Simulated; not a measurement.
# Ir4P2, PBE: a self-consistent calculation at fixed positions

Program: an electronic-structure code (development build), plane waves with its own PAW datasets. The cell is strained, with displaced atoms. It was generated, and needn't be a real material.

## Input

Lengths are in Å, energies in eV and positions fractional. Keys for the starting density, mixing and convergence are left out.

```yaml
crystal:
  lattice:
    - [-2.746187, -0.037656, 2.824324]
    - [2.7402, 0.057779, 2.818337]
    - [0.095435, 5.733483, 0.020122]
  atoms:
    - { symbol: Ir, position: [0.018155, 0.521316, 0.261703], spin: 1, spin_axis: [0.1619, 0.97096, 0.17612] }
    - { symbol: Ir, position: [0.509541, 0.964644, 0.719701], spin: 1, spin_axis: [-0.81014, -0.36213, 0.46101] }
    - { symbol: Ir, position: [0.993484, 0.492052, 0.754562], spin: 1, spin_axis: [-0.57678, -0.07435, -0.81351] }
    - { symbol: Ir, position: [0.498631, 0.00461, 0.25657], spin: 1, spin_axis: [0.55827, 0.1908, 0.80742] }
    - { symbol: P, position: [0.006903, 0.982598, 0.966091] }
    - { symbol: P, position: [0.47503, 0.514708, 0.504555] }
kpoints:
  mp_grid: { grid: [5, 5, 3], shift: [0.5, 0.0, 0.5] }
magnetization:
  noncollinear: true
  spin_orbit: false
scf:
  occupations: { method: fermi_dirac }
hamiltonian:
  pseudopotentials: { kind: paw }
  xc: pbe
basis:
  ecutwfc: 420
```

## Result

- Free energy: -49253.9160 eV per cell, -8208.9860 eV per atom (its zero depends on the PAW datasets)
- Energy extrapolated to zero smearing: -49253.8738 eV per cell
- Valence electrons: 78
- k-points at the start of the run: 75
- Spin: spinor wavefunctions, with every site's spin moment under 0.01 μB

Electrons near each atom are the smooth valence density's integral over a sphere (radii in Å: Ir 1.40, P 1.39). The spheres may overlap, only waves up to 11 Å⁻¹ are summed, and the values aren't ionic charges.

| Atom | Electrons |
|---|---|
| Ir 1 | 16.20 |
| Ir 2 | 16.42 |
| Ir 3 | 16.37 |
| Ir 4 | 16.17 |
| P 5 | 5.46 |
| P 6 | 5.93 |

Long-wave Fourier components of the smooth valence density, as its integral over the cell times exp(-iG·r), in electrons:

| h k l | d, Å | Re | Im |
|---|---|---|---|
| 0 0 1 | 5.731 | -4.10 | 0.62 |
| 1 0 0 | 3.937 | -0.04 | -0.84 |
| 0 1 0 | 3.928 | -0.19 | 3.96 |
| 0 1 1 | 3.285 | 1.31 | -0.74 |
| 1 0 -1 | 3.275 | 8.40 | -0.44 |
| 1 0 1 | 3.216 | 3.49 | 0.86 |
| 0 1 -1 | 3.197 | 2.60 | -0.34 |
| 0 0 2 | 2.865 | -34.1 | -0.18 |
| 1 1 0 | 2.821 | -33.9 | 0.33 |
| 1 -1 0 | 2.742 | -33.0 | 2.28 |
| 1 1 1 | 2.538 | 6.48 | 0.34 |
| 1 1 -1 | 2.524 | -2.02 | -0.17 |
| 1 -1 -1 | 2.507 | 4.92 | -1.52 |
| 1 -1 1 | 2.441 | -0.53 | -0.17 |

This state isn't known to be the ground state.
